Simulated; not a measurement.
# La2Ge4Si2Li, LDA: a self-consistent calculation at fixed positions

Program: an electronic-structure code (development build), plane waves with its own PAW datasets. The cell is strained, with displaced atoms. It was generated, and needn't be a real material.

## Input

Lengths are in Å, energies in eV and positions fractional. Keys for the starting density, mixing and convergence are left out.

```yaml
crystal:
  lattice:
    - [4.267804, 0.06963, 0.018268]
    - [1.957001, -10.49908, -0.158518]
    - [-0.019256, -0.069558, -4.423018]
  atoms:
    - { symbol: La, position: [0.15154, 0.659774, 0.966789] }
    - { symbol: La, position: [0.879757, 0.304109, 0.995144] }
    - { symbol: Ge, position: [0.029492, 0.855997, 0.549672] }
    - { symbol: Ge, position: [0.92383, 0.107104, 0.470681] }
    - { symbol: Ge, position: [0.493752, 0.089304, 0.990065] }
    - { symbol: Ge, position: [0.521325, 0.889607, 0.991711] }
    - { symbol: Si, position: [0.318771, 0.422626, 0.504576] }
    - { symbol: Si, position: [0.722632, 0.584174, 0.43589] }
    - { symbol: Li, position: [0.996705, 0.015236, 0.000582] }
kpoints:
  mp_grid: { grid: [4, 2, 4], shift: [0.0, 0.5, 0.5] }
magnetization:
  spin_polarized: false
scf:
  occupations: { method: fermi_dirac }
  lower_state_search: "off"
hamiltonian:
  pseudopotentials: { kind: paw }
  xc: lda
basis:
  ecutwfc: 420
```

## Result

- Free energy: -30435.6142 eV per cell, -3381.7349 eV per atom (its zero depends on the PAW datasets)
- Energy extrapolated to zero smearing: -30435.5497 eV per cell
- Valence electrons: 89
- k-points at the start of the run: 16
- Spin: not polarised

Electrons near each atom are the smooth valence density's integral over a sphere (radii in Å: La 1.40, Ge 1.40, Si 1.40, Li 1.40). The spheres may overlap, only waves up to 11 Å⁻¹ are summed, and the values aren't ionic charges.

| Atom | Electrons |
|---|---|
| La 1 | 8.29 |
| La 2 | 8.24 |
| Ge 3 | 12.85 |
| Ge 4 | 12.91 |
| Ge 5 | 13.30 |
| Ge 6 | 13.17 |
| Si 7 | 3.04 |
| Si 8 | 3.08 |
| Li 9 | 3.70 |

Long-wave Fourier components of the smooth valence density, as its integral over the cell times exp(-iG·r), in electrons:

| h k l | d, Å | Re | Im |
|---|---|---|---|
| 0 1 0 | 10.526 | 28.5 | 2.52 |
| 0 2 0 | 5.263 | 3.36 | -1.82 |
| 0 0 1 | 4.421 | 11.9 | 3.51 |
| 1 0 0 | 4.208 | 7.84 | 3.57 |
| 1 1 0 | 4.154 | 6.41 | 4.94 |
| 0 1 1 | 4.123 | -1.18 | 0.22 |
| 0 1 -1 | 4.031 | 7.77 | -2.65 |
| 1 -1 0 | 3.700 | -12.4 | 4.31 |
| 1 2 0 | 3.593 | -8.07 | -0.33 |
| 0 3 0 | 3.509 | -9.33 | -3.71 |
| 0 2 1 | 3.439 | -3.53 | -2.20 |
| 0 2 -1 | 3.334 | 5.93 | 1.10 |
| 1 0 -1 | 3.070 | -31.7 | -3.09 |
| 1 -2 0 | 3.047 | -9.75 | 1.54 |

This state isn't known to be the ground state.
